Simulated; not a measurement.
# Pb3Th, PBE: a self-consistent calculation at fixed positions

Program: an electronic-structure code (development build), plane waves with its own PAW datasets. The cell is a known structure type with other elements put in, at an estimated volume. It was generated, and needn't be a real material.

## Input

Lengths are in Å, energies in eV and positions fractional. Keys for the starting density, mixing and convergence are left out.

```yaml
crystal:
  lattice:
    - [4.922311, 0.0, 0.0]
    - [0.0, 4.922311, 0.0]
    - [0.0, 0.0, 4.922311]
  atoms:
    - { symbol: Pb, position: [0.0, 0.5, 0.5] }
    - { symbol: Pb, position: [0.5, 0.0, 0.5] }
    - { symbol: Pb, position: [0.5, 0.5, 0.0] }
    - { symbol: Th, position: [0.0, 0.0, 0.0] }
kpoints:
  mp_grid: { grid: [4, 4, 4], shift: [0.5, 0.5, 0.5] }
magnetization:
  spin_polarized: false
scf:
  occupations: { method: fermi_dirac }
  lower_state_search: "off"
hamiltonian:
  pseudopotentials: { kind: paw }
  xc: pbe
basis:
  ecutwfc: 420
```

## Result

- Free energy: -48953.9361 eV per cell, -12238.4840 eV per atom (its zero depends on the PAW datasets)
- Energy extrapolated to zero smearing: -48953.8858 eV per cell
- Valence electrons: 54
- k-points at the start of the run: 4
- Spin: not polarised

Electrons near each atom are the smooth valence density's integral over a sphere (radii in Å: Pb 1.40, Th 1.40). The spheres may overlap, only waves up to 11 Å⁻¹ are summed, and the values aren't ionic charges.

| Atom | Electrons |
|---|---|
| Pb 1 | 12.07 |
| Pb 2 | 12.07 |
| Pb 3 | 12.07 |
| Th 4 | 8.49 |

Long-wave Fourier components of the smooth valence density, as its integral over the cell times exp(-iG·r), in electrons:

| h k l | d, Å | Re | Im |
|---|---|---|---|
| 0 0 1 | 4.922 | -3.27 | 0.00 |
| 0 1 0 | 4.922 | -3.27 | 0.00 |
| 1 0 0 | 4.922 | -3.27 | 0.00 |
| 0 1 1 | 3.481 | -3.76 | 0.00 |
| 0 1 -1 | 3.481 | -3.76 | 0.00 |
| 1 0 1 | 3.481 | -3.76 | 0.00 |
| 1 0 -1 | 3.481 | -3.76 | 0.00 |
| 1 1 0 | 3.481 | -3.76 | 0.00 |
| 1 -1 0 | 3.481 | -3.76 | 0.00 |
| 1 1 1 | 2.842 | 24.4 | 0.00 |
| 1 1 -1 | 2.842 | 24.4 | 0.00 |
| 1 -1 1 | 2.842 | 24.4 | 0.00 |
| 1 -1 -1 | 2.842 | 24.4 | 0.00 |
| 0 0 2 | 2.461 | 19.9 | 0.00 |

This state isn't known to be the ground state.
